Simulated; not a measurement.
# Ti2Cl6Cs2, PBE: a self-consistent calculation at fixed positions

Program: an electronic-structure code (development build), plane waves with its own PAW datasets. The cell is a known structure type with other elements put in, at an estimated volume. It was generated, and needn't be a real material.

## Input

Lengths are in Å, energies in eV and positions fractional. Keys for the starting density, mixing and convergence are left out.

```yaml
crystal:
  lattice:
    - [0.0, 5.21213643, 5.21213643]
    - [5.21213643, 0.0, 5.21213643]
    - [5.21213643, 5.21213643, 0.0]
  atoms:
    - { symbol: Ti, position: [0.0, 0.0, 0.0], spin: 2.0 }
    - { symbol: Ti, position: [0.5, 0.5, 0.5], spin: 2.0 }
    - { symbol: Cl, position: [0.75, 0.25, 0.25] }
    - { symbol: Cl, position: [0.25, 0.75, 0.75] }
    - { symbol: Cl, position: [0.25, 0.75, 0.25] }
    - { symbol: Cl, position: [0.75, 0.25, 0.75] }
    - { symbol: Cl, position: [0.25, 0.25, 0.75] }
    - { symbol: Cl, position: [0.75, 0.75, 0.25] }
    - { symbol: Cs, position: [0.25, 0.25, 0.25] }
    - { symbol: Cs, position: [0.75, 0.75, 0.75] }
kpoints:
  mp_grid: { grid: [3, 3, 3], shift: [0.0, 0.0, 0.0] }
magnetization:
  spin_polarized: true
scf:
  occupations: { method: fermi_dirac }
hamiltonian:
  pseudopotentials: { kind: paw }
  xc: pbe
basis:
  ecutwfc: 420
```

## Result

- Free energy: -22834.1785 eV per cell, -2283.4179 eV per atom (its zero depends on the PAW datasets)
- Energy extrapolated to zero smearing: -22834.0591 eV per cell
- Valence electrons: 84
- k-points at the start of the run: 4
- Spin: collinear
- Total spin moment of the cell: about 4.0 μB

Electrons near each atom are the smooth valence density's integral over a sphere (radii in Å: Ti 1.40, Cl 1.28, Cs 1.40). The spheres may overlap, only waves up to 11 Å⁻¹ are summed, and the values aren't ionic charges. The spin moments are the program's own, from other spheres that don't overlap.

| Atom | Electrons | Spin moment, μB |
|---|---|---|
| Ti 1 | 10.62 | 1.55 |
| Ti 2 | 10.62 | 1.55 |
| Cl 3 | 6.24 | 0.01 |
| Cl 4 | 6.24 | 0.01 |
| Cl 5 | 6.24 | 0.01 |
| Cl 6 | 6.24 | 0.01 |
| Cl 7 | 6.24 | 0.01 |
| Cl 8 | 6.24 | 0.01 |
| Cs 9 | 6.69 | 0.00 |
| Cs 10 | 6.69 | 0.00 |

Long-wave Fourier components of the smooth valence density, as its integral over the cell times exp(-iG·r), in electrons:

| h k l | d, Å | Re | Im |
|---|---|---|---|
| 0 1 1 | 5.212 | 18.8 | 0.00 |
| 1 0 1 | 5.212 | 18.8 | 0.00 |
| 1 1 0 | 5.212 | 18.8 | 0.00 |
| 1 2 1 | 3.686 | 16.1 | 0.00 |
| 2 1 1 | 3.686 | 16.1 | 0.00 |
| 0 1 -1 | 3.686 | 16.1 | 0.00 |
| 1 0 -1 | 3.686 | 16.1 | 0.00 |
| 1 1 2 | 3.686 | 16.1 | 0.00 |
| 1 -1 0 | 3.686 | 16.1 | 0.00 |
| 0 0 2 | 3.009 | -12.6 | 0.00 |
| 0 2 0 | 3.009 | -12.6 | 0.00 |
| 2 0 0 | 3.009 | -12.6 | 0.00 |
| 2 2 2 | 3.009 | -12.6 | 0.00 |
| 0 2 2 | 2.606 | 34.0 | 0.00 |

This state isn't known to be the ground state.
